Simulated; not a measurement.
# ErTe4SnRb2, PBE: a self-consistent calculation at fixed positions

Program: an electronic-structure code (development build), plane waves with its own PAW datasets. The cell is a known structure type with other elements put in, then strained and with its atoms displaced. It was generated, and needn't be a real material.

## Input

Lengths are in Å, energies in eV and positions fractional. Keys for the starting density, mixing and convergence are left out.

```yaml
crystal:
  lattice:
    - [-4.566032, 4.099161, 3.914979]
    - [4.483537, -4.200984, 3.938022]
    - [4.651747, 4.2867, -4.036369]
  atoms:
    - { symbol: Er, position: [0.985274, 0.998837, 0.986984] }
    - { symbol: Te, position: [0.443953, 0.442805, 0.36562] }
    - { symbol: Te, position: [0.588283, 0.914182, 0.007237] }
    - { symbol: Te, position: [0.09256, 0.106263, 0.66627] }
    - { symbol: Te, position: [0.904591, 0.559009, 0.98883] }
    - { symbol: Sn, position: [0.504139, 0.496634, 0.004055] }
    - { symbol: Rb, position: [0.012452, 0.499071, 0.494951] }
    - { symbol: Rb, position: [0.523852, 0.001095, 0.502289] }
kpoints:
  mp_grid: { grid: [3, 3, 3], shift: [0.5, 0.5, 0.5] }
magnetization:
  spin_polarized: false
scf:
  occupations: { method: fermi_dirac }
  lower_state_search: "off"
hamiltonian:
  pseudopotentials: { kind: paw }
  xc: pbe
basis:
  ecutwfc: 420
```

## Result

- Free energy: -52571.3271 eV per cell, -6571.4159 eV per atom (its zero depends on the PAW datasets)
- Energy extrapolated to zero smearing: -52571.0011 eV per cell
- Valence electrons: 118
- k-points at the start of the run: 14
- Spin: not polarised

Electrons near each atom are the smooth valence density's integral over a sphere (radii in Å: Er 1.40, Te 1.40, Sn 1.40, Rb 1.40). The spheres may overlap, only waves up to 11 Å⁻¹ are summed, and the values aren't ionic charges.

| Atom | Electrons |
|---|---|
| Er 1 | 20.04 |
| Te 2 | 14.11 |
| Te 3 | 14.21 |
| Te 4 | 14.20 |
| Te 5 | 14.16 |
| Sn 6 | 12.18 |
| Rb 7 | 7.46 |
| Rb 8 | 7.47 |

Long-wave Fourier components of the smooth valence density, as its integral over the cell times exp(-iG·r), in electrons:

| h k l | d, Å | Re | Im |
|---|---|---|---|
| 0 0 1 | 6.235 | 28.6 | 3.12 |
| 1 -1 0 | 6.117 | 30.5 | 4.69 |
| 1 0 -1 | 6.015 | 7.15 | 1.05 |
| 0 1 0 | 5.892 | 4.36 | -1.51 |
| 0 1 -1 | 5.809 | 5.85 | -0.22 |
| 1 0 0 | 5.654 | 5.68 | 5.22 |
| 1 -1 -1 | 4.566 | 13.1 | -2.50 |
| 1 -1 1 | 4.191 | 12.8 | 2.39 |
| 1 1 -1 | 3.925 | -8.27 | 0.87 |
| 1 0 -2 | 3.641 | 4.96 | 30.0 |
| 2 -1 -1 | 3.556 | 5.99 | -30.0 |
| 0 1 1 | 3.549 | 11.4 | 30.9 |
| 1 -2 0 | 3.541 | 7.78 | 34.6 |
| 0 1 -2 | 3.494 | 5.02 | 29.6 |

This state isn't known to be the ground state.
